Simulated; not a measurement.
# Se2Bi4O4, a composed functional: a self-consistent calculation at fixed positions

Program: an electronic-structure code (development build), plane waves with its own PAW datasets. The cell is disordered. It was generated, and needn't be a real material.

## Input

Lengths are in Å, energies in eV and positions fractional. Keys for the starting density, mixing and convergence are left out.

```yaml
crystal:
  lattice:
    - [5.985342, -0.219002, 0.327465]
    - [0.13382, 5.285979, -0.136457]
    - [1.188286, -1.173316, 6.448708]
  atoms:
    - { symbol: Se, position: [0.645769, 0.5941, 0.178255] }
    - { symbol: Se, position: [0.809313, 0.985959, 0.485837] }
    - { symbol: Bi, position: [0.139147, 0.574345, 0.200769] }
    - { symbol: Bi, position: [0.487002, 0.815921, 0.85102] }
    - { symbol: Bi, position: [0.004499, 0.605084, 0.769528] }
    - { symbol: Bi, position: [0.383613, 0.224032, 0.430145] }
    - { symbol: O, position: [0.786597, 0.44043, 0.472298] }
    - { symbol: O, position: [0.352028, 0.751654, 0.498492] }
    - { symbol: O, position: [0.857883, 0.088576, 0.843897] }
    - { symbol: O, position: [0.408942, 0.304819, 0.858258] }
kpoints:
  mp_grid: { grid: [3, 4, 3], shift: [0.0, 0.0, 0.0] }
magnetization:
  spin_polarized: false
scf:
  occupations: { method: fermi_dirac }
  lower_state_search: "off"
hamiltonian:
  pseudopotentials: { kind: paw }
  xc: { exchange: r2scan, correlation: pbesol }
basis:
  ecutwfc: 500
```

## Result

- Free energy: -62939.3513 eV per cell, -6293.9351 eV per atom (its zero depends on the PAW datasets)
- Energy extrapolated to zero smearing: -62939.2837 eV per cell
- Valence electrons: 116
- k-points at the start of the run: 19
- Spin: not polarised

Electrons near each atom are the smooth valence density's integral over a sphere (radii in Å: Se 1.40, Bi 1.40, O 0.95). The spheres may overlap, only waves up to 11 Å⁻¹ are summed, and the values aren't ionic charges.

| Atom | Electrons |
|---|---|
| Se 1 | 14.91 |
| Se 2 | 14.76 |
| Bi 3 | 12.64 |
| Bi 4 | 12.54 |
| Bi 5 | 12.58 |
| Bi 6 | 12.53 |
| O 7 | 5.46 |
| O 8 | 5.54 |
| O 9 | 5.41 |
| O 10 | 5.46 |

Long-wave Fourier components of the smooth valence density, as the integral over the cell of the density times exp(-iG·r), in electrons:

| h k l | d, Å | Re | Im |
|---|---|---|---|
| 0 0 1 | 6.341 | -11.1 | -0.85 |
| 1 0 0 | 5.823 | -7.98 | 8.00 |
| 0 1 0 | 5.183 | -13.0 | 15.7 |
| 1 0 1 | 4.916 | -2.84 | 0.25 |
| 0 1 -1 | 4.473 | -13.0 | -3.83 |
| 1 1 0 | 3.942 | -7.99 | 10.8 |
| 1 0 -1 | 3.854 | -3.53 | -8.85 |
| 1 -1 1 | 3.811 | -7.54 | -9.93 |
| 1 -1 0 | 3.805 | -1.12 | 6.38 |
| 0 1 1 | 3.671 | -13.9 | 23.7 |
| 1 1 1 | 3.364 | -6.00 | -13.7 |
| 1 1 -1 | 3.332 | 1.24 | -8.81 |
| 0 0 2 | 3.171 | -1.58 | 15.1 |
| 1 0 2 | 3.116 | -3.43 | -1.73 |

This state isn't known to be the ground state.
